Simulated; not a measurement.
# Bi2O4AgGd, PBE: a self-consistent calculation at fixed positions

Program: an electronic-structure code (development build), plane waves with its own PAW datasets. The cell is a known structure type with other elements put in, then strained and with its atoms displaced. It was generated, and needn't be a real material.

## Input

Lengths are in Å, energies in eV and positions fractional. Keys for the starting density, mixing and convergence are left out.

```yaml
crystal:
  lattice:
    - [3.7656, -0.038508, -0.056331]
    - [-0.038508, 3.771564, 0.021087]
    - [-0.129672, 0.048542, 8.573038]
  atoms:
    - { symbol: Bi, position: [0.49631, 0.513228, 0.708763] }
    - { symbol: Bi, position: [0.495441, 0.493401, 0.274647] }
    - { symbol: O, position: [0.541341, 0.007187, 0.841035] }
    - { symbol: O, position: [0.999607, 0.501345, 0.839486] }
    - { symbol: O, position: [0.498755, 0.965921, 0.151943] }
    - { symbol: O, position: [0.982605, 0.524567, 0.152797] }
    - { symbol: Ag, position: [0.001945, 0.968515, 0.502273] }
    - { symbol: Gd, position: [0.01212, 0.024768, 0.00429] }
kpoints:
  mp_grid: { grid: [5, 5, 2], shift: [0.0, 0.5, 0.5] }
magnetization:
  spin_polarized: false
scf:
  occupations: { method: fermi_dirac }
  lower_state_search: "off"
hamiltonian:
  pseudopotentials: { kind: paw }
  xc: pbe
basis:
  ecutwfc: 420
```

## Result

- Free energy: -43979.4851 eV per cell, -5497.4356 eV per atom (its zero depends on the PAW datasets)
- Energy extrapolated to zero smearing: -43979.1444 eV per cell
- Valence electrons: 91
- k-points at the start of the run: 25
- Spin: not polarised

Electrons near each atom are the smooth valence density's integral over a sphere (radii in Å: Bi 1.40, O 0.95, Ag 1.40, Gd 1.40). The spheres may overlap, only waves up to 11 Å⁻¹ are summed, and the values aren't ionic charges.

| Atom | Electrons |
|---|---|
| Bi 1 | 12.87 |
| Bi 2 | 12.98 |
| O 3 | 5.72 |
| O 4 | 5.73 |
| O 5 | 5.79 |
| O 6 | 5.78 |
| Ag 7 | 18.03 |
| Gd 8 | 16.13 |

Long-wave Fourier components of the smooth valence density, as its integral over the cell times exp(-iG·r), in electrons:

| h k l | d, Å | Re | Im |
|---|---|---|---|
| 0 0 1 | 8.570 | 5.95 | -0.15 |
| 0 0 2 | 4.285 | 1.69 | -3.48 |
| 0 1 0 | 3.771 | 7.37 | 2.98 |
| 1 0 0 | 3.764 | 7.93 | 0.20 |
| 1 0 -1 | 3.485 | 2.48 | 0.09 |
| 0 1 1 | 3.465 | 2.32 | -3.62 |
| 0 1 -1 | 3.438 | 1.45 | -3.85 |
| 1 0 1 | 3.409 | 0.96 | 0.59 |
| 1 0 -2 | 2.871 | 36.4 | -1.84 |
| 0 0 3 | 2.857 | -10.6 | -0.13 |
| 0 1 2 | 2.846 | 37.5 | 0.73 |
| 0 1 -2 | 2.816 | 33.0 | -0.41 |
| 1 0 2 | 2.787 | 34.1 | -0.53 |
| 1 -1 0 | 2.691 | 18.2 | -0.41 |

This state isn't known to be the ground state.
